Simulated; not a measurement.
# GaDy, PBE0: a self-consistent calculation at fixed positions

Program: an electronic-structure code (development build), plane waves with its own PAW datasets. The cell is a known structure type with other elements put in, at an estimated volume. It was generated, and needn't be a real material.

## Input

Lengths are in Å, energies in eV and positions fractional. Keys for the starting density, mixing and convergence are left out.

```yaml
crystal:
  lattice:
    - [3.504365, 0.0, 0.0]
    - [0.0, 3.504365, 0.0]
    - [0.0, 0.0, 4.043103]
  atoms:
    - { symbol: Ga, position: [0.0, 0.0, 0.0] }
    - { symbol: Dy, position: [0.5, 0.5, 0.5] }
kpoints:
  mp_grid: { grid: [3, 3, 3], shift: [0, 0, 0] }
magnetization:
  spin_polarized: false
scf:
  occupations: { method: fermi_dirac }
hamiltonian:
  pseudopotentials: { kind: paw }
  xc: pbe0
basis:
  ecutwfc: 420
```

## Result

The hybrid ran on the mesh above. Its free energy and density were then corrected to a 5×5×5 mesh, by adding the change that a PBE run showed between the two meshes.

- Free energy: -14383.0891 eV per cell, -7191.5446 eV per atom (its zero depends on the PAW datasets)
- Valence electrons: 33
- Spin: not polarised

Electrons near each atom are the smooth valence density's integral over a sphere (radii in Å: Ga 1.40, Dy 1.40). The spheres may overlap, only waves up to 11 Å⁻¹ are summed, and the values aren't ionic charges.

| Atom | Electrons |
|---|---|
| Ga 1 | 11.88 |
| Dy 2 | 17.90 |

Long-wave Fourier components of the smooth valence density, as the integral over the cell of the density times exp(-iG·r), in electrons:

| h k l | d, Å | Re | Im |
|---|---|---|---|
| 0 0 1 | 4.043 | -4.62 | 0.00 |
| 0 1 0 | 3.504 | -4.12 | 0.00 |
| 1 0 0 | 3.504 | -4.16 | 0.00 |
| 0 1 1 | 2.648 | 19.9 | 0.00 |
| 0 1 -1 | 2.648 | 19.9 | 0.00 |
| 1 0 1 | 2.648 | 19.9 | 0.00 |
| 1 0 -1 | 2.648 | 19.9 | 0.00 |
| 1 1 0 | 2.478 | 19.1 | 0.00 |
| 1 -1 0 | 2.478 | 19.1 | 0.00 |
| 1 1 1 | 2.113 | -2.25 | 0.00 |
| 1 1 -1 | 2.113 | -2.25 | 0.00 |
| 1 -1 1 | 2.113 | -2.25 | 0.00 |
| 1 -1 -1 | 2.113 | -2.25 | 0.00 |
| 0 0 2 | 2.022 | 15.9 | 0.00 |

A later search on this cell and these settings reached a lower state, so the state above isn't the ground state. Spin polarisation was switched off, and a magnetic state may lie much lower.
